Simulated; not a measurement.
# In3Yb3Pt3, r2SCAN: a self-consistent calculation at fixed positions

Program: an electronic-structure code (development build), plane waves with its own PAW datasets. The cell is a known structure type with other elements put in, at an estimated volume. It was generated, and needn't be a real material.

## Input

Lengths are in Å, energies in eV and positions fractional. Keys for the starting density, mixing and convergence are left out.

```yaml
crystal:
  lattice:
    - [3.768053, 6.526457, 0.0]
    - [-3.768053, 6.526457, 0.0]
    - [0.0, 0.0, 3.827706]
  atoms:
    - { symbol: In, position: [0.245, 0.755, 0.0] }
    - { symbol: In, position: [0.755, 0.0, 0.0] }
    - { symbol: In, position: [0.0, 0.245, 0.0] }
    - { symbol: Yb, position: [0.585, 0.415, 0.5] }
    - { symbol: Yb, position: [0.415, 0.0, 0.5] }
    - { symbol: Yb, position: [0.0, 0.585, 0.5] }
    - { symbol: Pt, position: [0.3333, 0.3334, 0.0] }
    - { symbol: Pt, position: [0.6667, 0.6666, 0.0] }
    - { symbol: Pt, position: [0.0, 0.0, 0.5] }
kpoints:
  mp_grid: { grid: [3, 3, 5], shift: [0.0, 0.0, 0.5] }
magnetization:
  spin_polarized: false
scf:
  occupations: { method: fermi_dirac, width: 0.0249 }
  lower_state_search: standard
hamiltonian:
  pseudopotentials: { kind: paw }
  xc: r2scan
basis:
  ecutwfc: 500
```

## Result

- Free energy: -95872.3142 eV per cell, -10652.4794 eV per atom (its zero depends on the PAW datasets)
- Energy extrapolated to zero smearing: -95872.3043 eV per cell
- Valence electrons: 165
- k-points at the start of the run: 12
- Spin: not polarised

Electrons near each atom are the smooth valence density's integral over a sphere (radii in Å: In 1.40, Yb 1.40, Pt 1.40). The spheres may overlap, only waves up to 11 Å⁻¹ are summed, and the values aren't ionic charges.

| Atom | Electrons |
|---|---|
| In 1 | 11.66 |
| In 2 | 11.66 |
| In 3 | 11.66 |
| Yb 4 | 22.08 |
| Yb 5 | 22.08 |
| Yb 6 | 22.08 |
| Pt 7 | 17.08 |
| Pt 8 | 17.08 |
| Pt 9 | 17.29 |

Long-wave Fourier components of the smooth valence density, as its integral over the cell times exp(-iG·r), in electrons:

| h k l | d, Å | Re | Im |
|---|---|---|---|
| 0 1 0 | 6.527 | -3.65 | 0.00 |
| 1 1 0 | 6.527 | -3.63 | 0.00 |
| 1 0 0 | 6.527 | -3.63 | 0.00 |
| 0 0 1 | 3.828 | -15.3 | 0.00 |
| 1 2 0 | 3.768 | 7.78 | -17.6 |
| 1 -1 0 | 3.768 | 7.78 | -17.6 |
| 2 1 0 | 3.768 | 7.78 | 17.6 |
| 0 1 1 | 3.302 | -2.60 | 0.00 |
| 0 1 -1 | 3.302 | -2.60 | 0.00 |
| 1 1 1 | 3.302 | -2.59 | 0.00 |
| 1 1 -1 | 3.302 | -2.59 | 0.00 |
| 1 0 1 | 3.302 | -2.59 | 0.00 |
| 1 0 -1 | 3.302 | -2.59 | 0.00 |
| 0 2 0 | 3.263 | 25.8 | 0.00 |

This state isn't known to be the ground state.
